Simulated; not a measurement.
# LaRbO2, a composed functional: a self-consistent calculation at fixed positions

Program: an electronic-structure code (development build), plane waves with its own PAW datasets. The cell is strained, with displaced atoms. It was generated, and needn't be a real material.

## Input

Lengths are in Å, energies in eV and positions fractional. Keys for the starting density, mixing and convergence are left out.

```yaml
crystal:
  lattice:
    - [3.692784, -0.00654, 0.058928]
    - [-1.852056, 3.135594, 0.016078]
    - [0.106953, -1.996138, 6.600447]
  atoms:
    - { symbol: La, position: [0.540921, 0.01038, 0.493861] }
    - { symbol: Rb, position: [0.978152, 0.021903, 0.981509] }
    - { symbol: O, position: [0.272602, 0.44592, 0.658431] }
    - { symbol: O, position: [0.725346, 0.526049, 0.336029] }
kpoints:
  mp_grid: { grid: [3, 4, 2], shift: [0, 0, 0] }
magnetization:
  spin_polarized: false
scf:
  occupations: { method: cold, width: 0.291 }
hamiltonian:
  pseudopotentials: { kind: paw }
  xc: { exchange: pbe, correlation: pbe, exx: { coeff: 0.17 } }
basis:
  ecutwfc: 420
```

## Result

The hybrid ran on the mesh above. Its free energy and density were then corrected to a 6×6×3 mesh, by adding the change that a PBE run showed between the two meshes.

- Free energy: -10660.7063 eV per cell, -2665.1766 eV per atom (its zero depends on the PAW datasets)
- Valence electrons: 32
- k-points at the start of the run: 14
- Spin: not polarised

Electrons near each atom are the smooth valence density's integral over a sphere (radii in Å: La 1.40, Rb 1.40, O 0.95). The spheres may overlap, only waves up to 11 Å⁻¹ are summed, and the values aren't ionic charges.

| Atom | Electrons |
|---|---|
| La 1 | 8.49 |
| Rb 2 | 7.49 |
| O 3 | 5.71 |
| O 4 | 5.73 |

Long-wave Fourier components of the smooth valence density, as the integral over the cell of the density times exp(-iG·r), in electrons:

| h k l | d, Å | Re | Im |
|---|---|---|---|
| 0 0 1 | 6.626 | -7.58 | 0.42 |
| 0 0 2 | 3.313 | 4.90 | 1.27 |
| 1 0 0 | 3.155 | -1.29 | 1.72 |
| 1 -1 0 | 3.140 | 3.67 | 1.74 |
| 0 1 -1 | 3.080 | 2.79 | -0.44 |
| 1 -1 1 | 3.045 | -1.14 | 1.57 |
| 0 1 0 | 3.011 | -0.69 | -1.64 |
| 1 0 -1 | 2.988 | 0.99 | -1.01 |
| 1 0 1 | 2.727 | 14.9 | 0.35 |
| 1 -1 -1 | 2.667 | 11.6 | -0.67 |
| 0 1 -2 | 2.616 | 11.8 | -1.39 |
| 1 -1 2 | 2.502 | 5.07 | 1.61 |
| 0 1 1 | 2.495 | 5.94 | 0.60 |
| 1 0 -2 | 2.432 | 7.74 | 0.40 |

This state isn't known to be the ground state.
